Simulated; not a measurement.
# Bi2Yb2Sm, PBE: a self-consistent calculation at fixed positions

Program: an electronic-structure code (development build), plane waves with its own PAW datasets. The cell is a crystal's, with a point defect. It was generated, and needn't be a real material.

## Input

Lengths are in Å, energies in eV and positions fractional. Keys for the starting density, mixing and convergence are left out.

```yaml
crystal:
  lattice:
    - [4.626234, -0.014261, -0.010129]
    - [-2.325467, 4.07811, -0.033565]
    - [-0.018561, -0.081739, 8.490668]
  atoms:
    - { symbol: Bi, position: [0.334024, 0.668214, 0.245717] }
    - { symbol: Bi, position: [0.63896, 0.312768, 0.744257] }
    - { symbol: Yb, position: [0.370466, 0.692712, 0.757877] }
    - { symbol: Yb, position: [0.665767, 0.312078, 0.25105] }
    - { symbol: Sm, position: [0.001392, 0.01141, 0.003405] }
kpoints:
  mp_grid: { grid: [5, 5, 2], shift: [0.5, 0.0, 0.5] }
magnetization:
  spin_polarized: false
scf:
  occupations: { method: fermi_dirac }
  lower_state_search: "off"
hamiltonian:
  pseudopotentials: { kind: paw }
  xc: pbe
basis:
  ecutwfc: 420
```

## Result

- Free energy: -60621.9693 eV per cell, -12124.3939 eV per atom (its zero depends on the PAW datasets)
- Energy extrapolated to zero smearing: -60621.4821 eV per cell
- Valence electrons: 94
- k-points at the start of the run: 25
- Spin: not polarised

Electrons near each atom are the smooth valence density's integral over a sphere (radii in Å: Bi 1.40, Yb 1.40, Sm 1.40). The spheres may overlap, only waves up to 11 Å⁻¹ are summed, and the values aren't ionic charges.

| Atom | Electrons |
|---|---|
| Bi 1 | 13.27 |
| Bi 2 | 13.27 |
| Yb 3 | 22.39 |
| Yb 4 | 22.36 |
| Sm 5 | 13.76 |

Long-wave Fourier components of the smooth valence density, as its integral over the cell times exp(-iG·r), in electrons:

| h k l | d, Å | Re | Im |
|---|---|---|---|
| 0 0 1 | 8.489 | 15.4 | -0.34 |
| 0 0 2 | 4.245 | -48.9 | 0.31 |
| 0 1 0 | 4.070 | -11.9 | -1.13 |
| 1 -1 0 | 4.033 | -18.8 | 2.41 |
| 1 0 0 | 4.011 | -23.4 | 1.50 |
| 0 1 -1 | 3.698 | 26.6 | -0.61 |
| 1 -1 1 | 3.651 | -4.13 | 5.38 |
| 1 0 -1 | 3.646 | -3.57 | 3.55 |
| 0 1 1 | 3.643 | -6.76 | 2.09 |
| 1 -1 -1 | 3.635 | 23.8 | -1.21 |
| 1 0 1 | 3.608 | 22.8 | -6.15 |
| 0 1 -2 | 2.966 | 28.9 | 0.27 |
| 1 0 -2 | 2.935 | 35.6 | -0.57 |
| 1 -1 2 | 2.932 | 31.4 | -1.64 |

This state isn't known to be the ground state.
